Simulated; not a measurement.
# Cu2O2, r2SCAN: a self-consistent calculation at fixed positions

Program: an electronic-structure code (development build), plane waves with its own PAW datasets. The cell is a known structure type with other elements put in, at an estimated volume. It was generated, and needn't be a real material.

## Input

Lengths are in Å, energies in eV and positions fractional. Keys for the starting density, mixing and convergence are left out.

```yaml
crystal:
  lattice:
    - [2.16018852, 2.16018852, 0.0]
    - [-2.16018852, 2.16018852, 0.0]
    - [0.0, 0.0, 4.32037704]
  atoms:
    - { symbol: Cu, position: [0.0, 0.0, 0.0], spin: 1.0 }
    - { symbol: Cu, position: [0.5, 0.5, 0.5], spin: 1.0 }
    - { symbol: O, position: [0.0, 0.0, 0.5] }
    - { symbol: O, position: [0.5, 0.5, 0.0] }
kpoints:
  mp_grid: { grid: [6, 6, 4], shift: [0.5, 0.5, 0.5] }
magnetization:
  spin_polarized: true
scf:
  occupations: { method: fermi_dirac, width: 0.0254 }
hamiltonian:
  pseudopotentials: { kind: paw }
  xc: r2scan
basis:
  ecutwfc: 500
```

## Result

- Free energy: -14396.6036 eV per cell, -3599.1509 eV per atom (its zero depends on the PAW datasets)
- Energy extrapolated to zero smearing: -14396.6006 eV per cell
- Valence electrons: 50
- k-points at the start of the run: 12
- Spin: collinear
- Total spin moment of the cell: about 2.0 μB

Electrons near each atom are the smooth valence density's integral over a sphere (radii in Å: Cu 1.40, O 0.95). The spheres may overlap, only waves up to 11 Å⁻¹ are summed, and the values aren't ionic charges. The spin moments are the program's own, from other spheres that don't overlap.

| Atom | Electrons | Spin moment, μB |
|---|---|---|
| Cu 1 | 18.48 | 0.65 |
| Cu 2 | 18.48 | 0.65 |
| O 3 | 5.69 | 0.38 |
| O 4 | 5.69 | 0.38 |

Long-wave Fourier components of the smooth valence density, as its integral over the cell times exp(-iG·r), in electrons:

| h k l | d, Å | Re | Im |
|---|---|---|---|
| 0 1 1 | 2.494 | 18.7 | 0.00 |
| 0 1 -1 | 2.494 | 18.7 | 0.00 |
| 1 0 1 | 2.494 | 18.7 | 0.00 |
| 1 0 -1 | 2.494 | 18.7 | 0.00 |
| 0 0 2 | 2.160 | 30.8 | 0.00 |
| 1 1 0 | 2.160 | 30.8 | 0.00 |
| 1 -1 0 | 2.160 | 30.8 | 0.00 |
| 0 2 0 | 1.528 | 21.4 | 0.00 |
| 1 1 2 | 1.528 | 21.4 | 0.00 |
| 1 1 -2 | 1.528 | 21.4 | 0.00 |
| 1 -1 2 | 1.528 | 21.4 | 0.00 |
| 1 -1 -2 | 1.528 | 21.4 | 0.00 |
| 2 0 0 | 1.528 | 21.4 | 0.00 |
| 0 1 3 | 1.303 | 11.9 | 0.00 |

This state isn't known to be the ground state.
